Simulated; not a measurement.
# RhPb3, PBEsol: a self-consistent calculation at fixed positions

Program: an electronic-structure code (development build), plane waves with its own PAW datasets. The cell is a known structure type with other elements put in, then strained and with its atoms displaced. It was generated, and needn't be a real material.

## Input

Lengths are in Å, energies in eV and positions fractional. Keys for the starting density, mixing and convergence are left out.

```yaml
crystal:
  lattice:
    - [4.760164, -0.060996, -0.051]
    - [-0.060996, 4.745803, -0.125258]
    - [-0.051, -0.125258, 4.869242]
  atoms:
    - { symbol: Rh, position: [0.990732, 0.022241, 0.037674] }
    - { symbol: Pb, position: [0.988013, 0.474932, 0.497837] }
    - { symbol: Pb, position: [0.479385, 0.010794, 0.489224] }
    - { symbol: Pb, position: [0.491626, 0.504779, 0.981553] }
kpoints:
  mp_grid: { grid: [4, 4, 4], shift: [0.5, 0.0, 0.0] }
magnetization:
  spin_polarized: false
scf:
  occupations: { method: fermi_dirac }
  lower_state_search: "off"
hamiltonian:
  pseudopotentials: { kind: paw }
  xc: pbesol
basis:
  ecutwfc: 420
```

## Result

- Free energy: -41602.0649 eV per cell, -10400.5162 eV per atom (its zero depends on the PAW datasets)
- Energy extrapolated to zero smearing: -41602.0121 eV per cell
- Valence electrons: 59
- k-points at the start of the run: 32
- Spin: not polarised

Electrons near each atom are the smooth valence density's integral over a sphere (radii in Å: Rh 1.40, Pb 1.40). The spheres may overlap, only waves up to 11 Å⁻¹ are summed, and the values aren't ionic charges.

| Atom | Electrons |
|---|---|
| Rh 1 | 15.86 |
| Pb 2 | 11.97 |
| Pb 3 | 11.96 |
| Pb 4 | 11.94 |

Long-wave Fourier components of the smooth valence density, as its integral over the cell times exp(-iG·r), in electrons:

| h k l | d, Å | Re | Im |
|---|---|---|---|
| 0 0 1 | 4.863 | 3.04 | -2.97 |
| 1 0 0 | 4.758 | 3.56 | -0.31 |
| 0 1 0 | 4.740 | 3.47 | -4.02 |
| 0 1 -1 | 3.487 | 3.44 | 4.80 |
| 1 0 -1 | 3.439 | 2.89 | 4.02 |
| 1 -1 0 | 3.403 | 3.31 | 2.07 |
| 1 0 1 | 3.364 | 3.18 | -2.63 |
| 1 1 0 | 3.314 | 3.55 | -3.18 |
| 0 1 1 | 3.309 | 2.46 | -3.63 |
| 1 -1 1 | 2.817 | 30.6 | 2.32 |
| 1 1 -1 | 2.808 | 30.6 | 2.38 |
| 1 -1 -1 | 2.760 | 29.2 | 4.24 |
| 1 1 1 | 2.675 | 28.4 | 0.26 |
| 0 0 2 | 2.432 | 24.9 | -1.76 |

This state isn't known to be the ground state.
